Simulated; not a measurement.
# Br4S4Sb4, r2SCAN: a self-consistent calculation at fixed positions

Program: an electronic-structure code (development build), plane waves with its own PAW datasets. The cell matches entry 1521208 of the Crystallography Open Database, at 1.009 times its volume per atom.

## Input

Lengths are in Å, energies in eV and positions fractional. Keys for the starting density, mixing and convergence are left out.

```yaml
crystal:
  lattice:
    - [8.201702, 0.0, 0.0]
    - [0.0, 9.728113, 0.0]
    - [0.0, 0.0, 3.945402]
  atoms:
    - { symbol: Br, position: [0.5132, 0.8232, 0.25] }
    - { symbol: Br, position: [0.4868, 0.1768, 0.75] }
    - { symbol: Br, position: [0.0132, 0.6768, 0.25] }
    - { symbol: Br, position: [0.9868, 0.3232, 0.75] }
    - { symbol: S, position: [0.837, 0.0482, 0.25] }
    - { symbol: S, position: [0.163, 0.9518, 0.75] }
    - { symbol: S, position: [0.337, 0.4518, 0.25] }
    - { symbol: S, position: [0.663, 0.5482, 0.75] }
    - { symbol: Sb, position: [0.1231, 0.1321, 0.25] }
    - { symbol: Sb, position: [0.8769, 0.8679, 0.75] }
    - { symbol: Sb, position: [0.6231, 0.3679, 0.25] }
    - { symbol: Sb, position: [0.3769, 0.6321, 0.75] }
kpoints:
  mp_grid: { grid: [3, 2, 5], shift: [0.0, 0.0, 0.5] }
magnetization:
  spin_polarized: false
scf:
  occupations: { method: fermi_dirac }
  lower_state_search: "off"
hamiltonian:
  pseudopotentials: { kind: paw }
  xc: r2scan
basis:
  ecutwfc: 500
```

## Result

- Free energy: -40797.1852 eV per cell, -3399.7654 eV per atom (its zero depends on the PAW datasets)
- Energy extrapolated to zero smearing: -40797.1852 eV per cell
- Valence electrons: 112
- k-points at the start of the run: 12
- Spin: not polarised

Electrons near each atom are the smooth valence density's integral over a sphere (radii in Å: Br 1.40, S 1.32, Sb 1.40). The spheres may overlap, only waves up to 11 Å⁻¹ are summed, and the values aren't ionic charges.

| Atom | Electrons |
|---|---|
| Br 1 | 6.06 |
| Br 2 | 6.06 |
| Br 3 | 6.06 |
| Br 4 | 6.06 |
| S 5 | 5.33 |
| S 6 | 5.33 |
| S 7 | 5.33 |
| S 8 | 5.33 |
| Sb 9 | 12.88 |
| Sb 10 | 12.88 |
| Sb 11 | 12.88 |
| Sb 12 | 12.88 |

Long-wave Fourier components of the smooth valence density, as its integral over the cell times exp(-iG·r), in electrons:

| h k l | d, Å | Re | Im |
|---|---|---|---|
| 1 1 0 | 6.271 | 24.4 | 0.00 |
| 1 -1 0 | 6.271 | 24.4 | 0.00 |
| 0 2 0 | 4.864 | -2.04 | 0.00 |
| 1 2 0 | 4.184 | -23.8 | 0.00 |
| 1 -2 0 | 4.184 | 23.8 | 0.00 |
| 2 0 0 | 4.101 | 11.2 | 0.00 |
| 2 1 0 | 3.779 | -24.2 | 0.00 |
| 2 -1 0 | 3.779 | 24.2 | 0.00 |
| 0 1 1 | 3.656 | -20.0 | 0.00 |
| 0 1 -1 | 3.656 | 20.0 | 0.00 |
| 1 1 1 | 3.339 | -7.42 | 0.00 |
| 1 1 -1 | 3.339 | 7.42 | 0.00 |
| 1 -1 1 | 3.339 | -7.42 | 0.00 |
| 1 -1 -1 | 3.339 | 7.42 | 0.00 |

This state isn't known to be the ground state.
